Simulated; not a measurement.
# B2, r2SCAN: a self-consistent calculation at fixed positions

Program: an electronic-structure code (development build), plane waves with its own PAW datasets. The cell is a known structure type with other elements put in, at an estimated volume. It was generated, and needn't be a real material.

## Input

Lengths are in Å, energies in eV and positions fractional. Keys for the starting density, mixing and convergence are left out.

```yaml
crystal:
  lattice:
    - [0.0, 1.960433, 1.960433]
    - [1.960433, 0.0, 1.960433]
    - [1.960433, 1.960433, 0.0]
  atoms:
    - { symbol: B, position: [0.0, 0.0, 0.0] }
    - { symbol: B, position: [0.25, 0.25, 0.25] }
kpoints:
  mp_grid: { grid: [8, 8, 8], shift: [0.0, 0.0, 0.0] }
magnetization:
  spin_polarized: false
scf:
  occupations: { method: methfessel_paxton, width: 0.0203 }
  lower_state_search: "off"
hamiltonian:
  pseudopotentials: { kind: paw }
  xc: r2scan
basis:
  ecutwfc: 500
```

## Result

- Free energy: -311.0199 eV per cell, -155.5100 eV per atom (its zero depends on the PAW datasets)
- Energy extrapolated to zero smearing: -311.0199 eV per cell
- Valence electrons: 6
- k-points at the start of the run: 29
- Spin: not polarised

Electrons near each atom are the smooth valence density's integral over a sphere (radii in Å: B 1.15). The spheres may overlap, only waves up to 11 Å⁻¹ are summed, and the values aren't ionic charges.

| Atom | Electrons |
|---|---|
| B 1 | 3.34 |
| B 2 | 3.34 |

Long-wave Fourier components of the smooth valence density, as its integral over the cell times exp(-iG·r), in electrons:

| h k l | d, Å | Re | Im |
|---|---|---|---|
| 0 0 1 | 2.264 | 0.77 | -0.77 |
| 0 1 0 | 2.264 | 0.77 | -0.77 |
| 1 0 0 | 2.264 | 0.77 | -0.77 |
| 1 1 1 | 2.264 | 0.77 | 0.77 |
| 0 1 2 | 1.182 | -0.09 | -0.09 |
| 0 2 1 | 1.182 | -0.09 | -0.09 |
| 1 0 2 | 1.182 | -0.09 | -0.09 |
| 1 2 2 | 1.182 | -0.09 | 0.09 |
| 1 -1 1 | 1.182 | -0.09 | 0.09 |
| 1 -1 -1 | 1.182 | -0.09 | -0.09 |
| 2 0 1 | 1.182 | -0.09 | -0.09 |
| 2 1 2 | 1.182 | -0.09 | 0.09 |
| 1 1 -1 | 1.182 | -0.09 | 0.09 |
| 1 2 0 | 1.182 | -0.09 | -0.09 |

This state isn't known to be the ground state.
